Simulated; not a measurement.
# BaGd2NiO5, r2SCAN: a self-consistent calculation at fixed positions

Program: an electronic-structure code (development build), plane waves with its own PAW datasets. The cell is a known structure type with other elements put in, at an estimated volume. It was generated, and needn't be a real material.

## Input

Lengths are in Å, energies in eV and positions fractional. Keys for the starting density, mixing and convergence are left out.

```yaml
crystal:
  lattice:
    - [0.0, 5.90777, 0.0]
    - [3.82743, 0.0, 0.0]
    - [1.913715, 2.953885, -5.81224]
  atoms:
    - { symbol: Ba, position: [0.0, 0.0, 0.0] }
    - { symbol: Gd, position: [0.7025, 0.2025, 0.595] }
    - { symbol: Gd, position: [0.2975, 0.7975, 0.405] }
    - { symbol: Ni, position: [0.5, 0.5, 0.0] }
    - { symbol: O, position: [0.115, 0.354, 0.292] }
    - { symbol: O, position: [0.593, 0.354, 0.292] }
    - { symbol: O, position: [0.885, 0.646, 0.708] }
    - { symbol: O, position: [0.407, 0.646, 0.708] }
    - { symbol: O, position: [0.5, 0.0, 0.0] }
kpoints:
  mp_grid: { grid: [4, 5, 3], shift: [0.0, 0.0, 0.0] }
magnetization:
  spin_polarized: false
scf:
  occupations: { method: tetrahedron }
hamiltonian:
  pseudopotentials: { kind: paw }
  xc: r2scan
basis:
  ecutwfc: 500
```

## Result

- Free energy: -33340.3962 eV per cell, -3704.4885 eV per atom (its zero depends on the PAW datasets)
- Valence electrons: 94
- k-points at the start of the run: 31 (the crystal's symmetry wasn't imposed)
- Spin: not polarised

Electrons near each atom are the smooth valence density's integral over a sphere (radii in Å: Ba 1.40, Gd 1.40, Ni 1.38, O 0.95). The spheres may overlap, only waves up to 11 Å⁻¹ are summed, and the values aren't ionic charges.

| Atom | Electrons |
|---|---|
| Ba 1 | 7.33 |
| Gd 2 | 15.86 |
| Gd 3 | 15.86 |
| Ni 4 | 17.83 |
| O 5 | 5.65 |
| O 6 | 5.65 |
| O 7 | 5.65 |
| O 8 | 5.65 |
| O 9 | 5.76 |

Long-wave Fourier components of the smooth valence density, as its integral over the cell times exp(-iG·r), in electrons:

| h k l | d, Å | Re | Im |
|---|---|---|---|
| 0 0 1 | 5.812 | -1.61 | 0.00 |
| 1 0 0 | 5.267 | -24.6 | 0.00 |
| 1 0 1 | 5.267 | -24.6 | 0.00 |
| 0 1 0 | 3.635 | -10.2 | -0.01 |
| 0 1 1 | 3.635 | -10.2 | -0.01 |
| 1 0 2 | 3.240 | 3.94 | 0.00 |
| 1 0 -1 | 3.240 | 3.94 | 0.00 |
| 1 1 1 | 3.212 | -8.03 | 0.01 |
| 1 -1 0 | 3.212 | -8.03 | 0.00 |
| 2 0 1 | 2.954 | 24.0 | 0.00 |
| 0 0 2 | 2.906 | 13.0 | 0.00 |
| 1 1 0 | 2.811 | 27.9 | -0.01 |
| 1 1 2 | 2.811 | 27.9 | -0.01 |
| 1 -1 1 | 2.811 | 27.9 | 0.00 |

This state isn't known to be the ground state.
